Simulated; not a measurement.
# Br2GeSi2, a composed functional: a self-consistent calculation at fixed positions

Program: an electronic-structure code (development build), plane waves with its own PAW datasets. The cell is a known structure type with other elements put in, then strained and with its atoms displaced. It was generated, and needn't be a real material.

## Input

Lengths are in Å, energies in eV and positions fractional. Keys for the starting density, mixing and convergence are left out.

```yaml
crystal:
  lattice:
    - [-0.024628, 4.486004, 0.012415]
    - [4.522278, -0.024628, 0.025791]
    - [2.218477, 2.21608, -5.337519]
  atoms:
    - { symbol: Br, position: [0.762993, 0.295411, 0.474135] }
    - { symbol: Br, position: [0.218819, 0.729846, 0.503567] }
    - { symbol: Ge, position: [0.915416, 0.076965, 0.00443] }
    - { symbol: Si, position: [0.39948, 0.349835, 0.263296] }
    - { symbol: Si, position: [0.66947, 0.633248, 0.722887] }
kpoints:
  mp_grid: { grid: [4, 4, 4], shift: [0.0, 0.5, 0.0] }
magnetization:
  spin_polarized: false
scf:
  occupations: { method: fermi_dirac }
  lower_state_search: "off"
hamiltonian:
  pseudopotentials: { kind: paw }
  xc: { exchange: { rpw86: 0.49, rpbe: 0.51 }, correlation: pbesol }
basis:
  ecutwfc: 420
```

## Result

- Free energy: -11225.1177 eV per cell, -2245.0235 eV per atom (its zero depends on the PAW datasets)
- Energy extrapolated to zero smearing: -11225.0702 eV per cell
- Valence electrons: 36
- k-points at the start of the run: 32
- Spin: not polarised

Electrons near each atom are the smooth valence density's integral over a sphere (radii in Å: Br 1.40, Ge 1.40, Si 1.40). The spheres may overlap, only waves up to 11 Å⁻¹ are summed, and the values aren't ionic charges.

| Atom | Electrons |
|---|---|
| Br 1 | 6.30 |
| Br 2 | 6.32 |
| Ge 3 | 12.51 |
| Si 4 | 3.11 |
| Si 5 | 3.18 |

Long-wave Fourier components of the smooth valence density, as its integral over the cell times exp(-iG·r), in electrons:

| h k l | d, Å | Re | Im |
|---|---|---|---|
| 0 0 1 | 5.356 | 1.25 | -1.08 |
| 0 1 0 | 4.183 | 5.66 | -5.20 |
| 0 1 1 | 4.149 | 7.98 | -5.75 |
| 1 0 0 | 4.146 | 8.23 | 6.30 |
| 1 0 1 | 4.129 | 6.80 | 5.78 |
| 1 -1 0 | 3.202 | 1.30 | 6.89 |
| 1 1 1 | 3.167 | 6.29 | -0.40 |
| 0 1 -1 | 2.818 | 11.2 | -4.32 |
| 1 0 -1 | 2.801 | 7.96 | 4.62 |
| 0 1 2 | 2.787 | 9.07 | -4.58 |
| 1 0 2 | 2.786 | 9.26 | 4.06 |
| 1 -1 1 | 2.753 | 9.40 | 8.61 |
| 1 -1 -1 | 2.744 | 9.22 | 8.18 |
| 1 1 0 | 2.741 | 13.3 | 0.38 |

This state isn't known to be the ground state.
